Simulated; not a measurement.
# Sr4Pd4Al2, PBE: a self-consistent calculation at fixed positions

Program: an electronic-structure code (development build), plane waves with its own PAW datasets. The cell matches entry 1561386 of the Crystallography Open Database, at 1.004 times its volume per atom.

## Input

Lengths are in Å, energies in eV and positions fractional. Keys for the starting density, mixing and convergence are left out.

```yaml
crystal:
  lattice:
    - [-5.21499, 0.0, 3.026342]
    - [5.21499, 0.0, 3.026342]
    - [0.0, 7.802781, 3.026342]
  atoms:
    - { symbol: Sr, position: [0.30638, 0.6416, 0.09872] }
    - { symbol: Sr, position: [0.74032, 0.4051, 0.90128] }
    - { symbol: Sr, position: [0.3916, 0.55638, 0.59872] }
    - { symbol: Sr, position: [0.1551, 0.99032, 0.40128] }
    - { symbol: Pd, position: [0.74642, 0.069, 0.24458] }
    - { symbol: Pd, position: [0.31358, 0.991, 0.75542] }
    - { symbol: Pd, position: [0.819, 0.99642, 0.74458] }
    - { symbol: Pd, position: [0.741, 0.56358, 0.25542] }
    - { symbol: Al, position: [0.0, 0.0, 0.0] }
    - { symbol: Al, position: [0.75, 0.25, 0.5] }
kpoints:
  mp_grid: { grid: [4, 4, 3], shift: [0.5, 0.5, 0.5] }
magnetization:
  spin_polarized: false
scf:
  occupations: { method: fermi_dirac, width: 0.0345 }
  lower_state_search: "off"
hamiltonian:
  pseudopotentials: { kind: paw }
  xc: pbe
basis:
  ecutwfc: 420
```

## Result

- Free energy: -43150.0052 eV per cell, -4315.0005 eV per atom (its zero depends on the PAW datasets)
- Energy extrapolated to zero smearing: -43149.9964 eV per cell
- Valence electrons: 118
- k-points at the start of the run: 16
- Spin: not polarised

Electrons near each atom are the smooth valence density's integral over a sphere (radii in Å: Sr 1.40, Pd 1.40, Al 1.40). The spheres may overlap, only waves up to 11 Å⁻¹ are summed, and the values aren't ionic charges.

| Atom | Electrons |
|---|---|
| Sr 1 | 8.06 |
| Sr 2 | 8.06 |
| Sr 3 | 8.06 |
| Sr 4 | 8.06 |
| Pd 5 | 17.30 |
| Pd 6 | 17.30 |
| Pd 7 | 17.30 |
| Pd 8 | 17.30 |
| Al 9 | 2.16 |
| Al 10 | 2.16 |

Long-wave Fourier components of the smooth valence density, as its integral over the cell times exp(-iG·r), in electrons:

| h k l | d, Å | Re | Im |
|---|---|---|---|
| 0 1 0 | 4.963 | 22.1 | 3.48 |
| 0 1 1 | 4.963 | -3.48 | 22.1 |
| 1 0 0 | 4.963 | -3.48 | 22.1 |
| 1 0 1 | 4.963 | 22.1 | 3.48 |
| 1 -1 1 | 4.336 | -8.94 | 0.00 |
| 1 -1 -1 | 4.336 | -8.94 | 0.00 |
| 0 0 2 | 3.901 | -45.1 | 0.00 |
| 0 1 2 | 3.690 | -20.2 | 7.27 |
| 0 1 -1 | 3.690 | -7.27 | -20.2 |
| 1 0 2 | 3.690 | -7.27 | -20.2 |
| 1 0 -1 | 3.690 | -20.2 | 7.27 |
| 1 -1 2 | 3.124 | 18.7 | -0.01 |
| 1 -1 -2 | 3.124 | -18.7 | -0.01 |
| 1 -2 0 | 2.960 | -7.61 | 7.29 |

This state isn't known to be the ground state.
